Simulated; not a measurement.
# Sc2Co6B4, PBE: a self-consistent calculation at fixed positions

Program: an electronic-structure code (development build), plane waves with its own PAW datasets. The cell is strained, with displaced atoms. It was generated, and needn't be a real material.

## Input

Lengths are in Å, energies in eV and positions fractional. Keys for the starting density, mixing and convergence are left out.

```yaml
crystal:
  lattice:
    - [4.830641, -0.006652, -0.018434]
    - [-2.421081, 4.003889, -0.076787]
    - [-0.02245, -0.120942, 6.05451]
  atoms:
    - { symbol: Sc, position: [0.010632, 0.007621, 0.998931] }
    - { symbol: Sc, position: [0.01001, 0.995935, 0.504739] }
    - { symbol: Co, position: [0.501894, 0.997384, 0.252257] }
    - { symbol: Co, position: [0.49956, 0.000228, 0.758666] }
    - { symbol: Co, position: [0.49632, 0.488009, 0.251123] }
    - { symbol: Co, position: [0.49565, 0.486774, 0.742112] }
    - { symbol: Co, position: [0.994567, 0.481467, 0.253137] }
    - { symbol: Co, position: [0.996917, 0.510708, 0.755842] }
    - { symbol: B, position: [0.322505, 0.655937, 0.003823] }
    - { symbol: B, position: [0.339756, 0.678608, 0.489307] }
    - { symbol: B, position: [0.67096, 0.357613, 0.003668] }
    - { symbol: B, position: [0.666533, 0.339868, 0.502928] }
kpoints:
  mp_grid: { grid: [4, 5, 3], shift: [0.5, 0.0, 0.0] }
magnetization:
  spin_polarized: false
scf:
  occupations: { method: fermi_dirac }
  lower_state_search: "off"
hamiltonian:
  pseudopotentials: { kind: paw }
  xc: pbe
basis:
  ecutwfc: 420
```

## Result

- Free energy: -35658.0689 eV per cell, -2971.5057 eV per atom (its zero depends on the PAW datasets)
- Energy extrapolated to zero smearing: -35657.9495 eV per cell
- Valence electrons: 136
- k-points at the start of the run: 30
- Spin: not polarised

Electrons near each atom are the smooth valence density's integral over a sphere (radii in Å: Sc 1.40, Co 1.39, B 1.15). The spheres may overlap, only waves up to 11 Å⁻¹ are summed, and the values aren't ionic charges.

| Atom | Electrons |
|---|---|
| Sc 1 | 9.77 |
| Sc 2 | 9.74 |
| Co 3 | 17.78 |
| Co 4 | 17.68 |
| Co 5 | 17.74 |
| Co 6 | 17.67 |
| Co 7 | 17.72 |
| Co 8 | 17.66 |
| B 9 | 3.19 |
| B 10 | 3.22 |
| B 11 | 3.26 |
| B 12 | 3.28 |

Long-wave Fourier components of the smooth valence density, as its integral over the cell times exp(-iG·r), in electrons:

| h k l | d, Å | Re | Im |
|---|---|---|---|
| 0 0 1 | 6.050 | 0.02 | 0.05 |
| 1 -1 0 | 4.140 | -16.6 | -2.35 |
| 1 0 0 | 4.129 | -16.8 | -0.86 |
| 0 1 0 | 3.998 | -16.8 | -2.70 |
| 1 0 -1 | 3.456 | 0.32 | -0.46 |
| 1 -1 1 | 3.441 | 1.59 | 0.78 |
| 0 1 -1 | 3.401 | 2.69 | -0.69 |
| 1 -1 -1 | 3.393 | -4.23 | 0.09 |
| 1 0 1 | 3.367 | 0.99 | 0.29 |
| 0 1 1 | 3.274 | -1.26 | -0.11 |
| 0 0 2 | 3.025 | -57.5 | 1.82 |
| 1 0 -2 | 2.474 | 31.0 | -1.25 |
| 0 1 -2 | 2.462 | 30.9 | 1.11 |
| 1 -1 2 | 2.460 | 30.8 | -3.72 |

This state isn't known to be the ground state.
